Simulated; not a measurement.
# Ru4Ti4, r2SCAN: a self-consistent calculation at fixed positions

Program: an electronic-structure code (development build), plane waves with its own PAW datasets. The cell is strained, with displaced atoms. It was generated, and needn't be a real material.

## Input

Lengths are in Å, energies in eV and positions fractional. Keys for the starting density, mixing and convergence are left out.

```yaml
crystal:
  lattice:
    - [6.148219, -0.039362, -0.031329]
    - [-0.039362, 6.124408, -0.01016]
    - [-0.015664, -0.00508, 3.074195]
  atoms:
    - { symbol: Ru, position: [0.010199, 0.997001, 0.046508] }
    - { symbol: Ru, position: [0.009939, 0.50151, 0.987601] }
    - { symbol: Ru, position: [0.50111, 0.004416, 0.996559] }
    - { symbol: Ru, position: [0.508097, 0.506934, 0.013119] }
    - { symbol: Ti, position: [0.238736, 0.247247, 0.467038] }
    - { symbol: Ti, position: [0.241849, 0.74412, 0.47752] }
    - { symbol: Ti, position: [0.754593, 0.243996, 0.498581] }
    - { symbol: Ti, position: [0.732447, 0.743394, 0.472395] }
kpoints:
  mp_grid: { grid: [3, 3, 6], shift: [0.0, 0.5, 0.5] }
magnetization:
  spin_polarized: false
scf:
  occupations: { method: fermi_dirac }
  lower_state_search: "off"
hamiltonian:
  pseudopotentials: { kind: paw }
  xc: r2scan
basis:
  ecutwfc: 500
```

## Result

- Free energy: -33586.6590 eV per cell, -4198.3324 eV per atom (its zero depends on the PAW datasets)
- Energy extrapolated to zero smearing: -33586.6326 eV per cell
- Valence electrons: 112
- k-points at the start of the run: 27
- Spin: not polarised

Electrons near each atom are the smooth valence density's integral over a sphere (radii in Å: Ru 1.40, Ti 1.40). The spheres may overlap, only waves up to 11 Å⁻¹ are summed, and the values aren't ionic charges.

| Atom | Electrons |
|---|---|
| Ru 1 | 15.41 |
| Ru 2 | 15.39 |
| Ru 3 | 15.34 |
| Ru 4 | 15.38 |
| Ti 5 | 11.25 |
| Ti 6 | 11.27 |
| Ti 7 | 11.15 |
| Ti 8 | 11.24 |

Long-wave Fourier components of the smooth valence density, as the integral over the cell of the density times exp(-iG·r), in electrons:

| h k l | d, Å | Re | Im |
|---|---|---|---|
| 1 0 0 | 6.148 | 0.38 | -1.00 |
| 0 1 0 | 6.124 | -0.23 | 0.62 |
| 1 -1 0 | 4.367 | -0.04 | 0.89 |
| 1 1 0 | 4.311 | 0.08 | -1.73 |
| 0 0 1 | 3.074 | 9.75 | -6.68 |
| 2 0 0 | 3.074 | 10.1 | -6.73 |
| 0 2 0 | 3.062 | 9.87 | -3.24 |
| 2 -1 0 | 2.761 | -1.48 | 0.34 |
| 1 0 -1 | 2.761 | 0.54 | 0.69 |
| 1 -2 0 | 2.755 | -0.64 | -2.02 |
| 0 1 -1 | 2.751 | -0.92 | 2.69 |
| 0 1 1 | 2.744 | 0.57 | -1.88 |
| 1 0 1 | 2.738 | -1.86 | -2.01 |
| 2 1 0 | 2.733 | 1.86 | 1.34 |

This state isn't known to be the ground state.
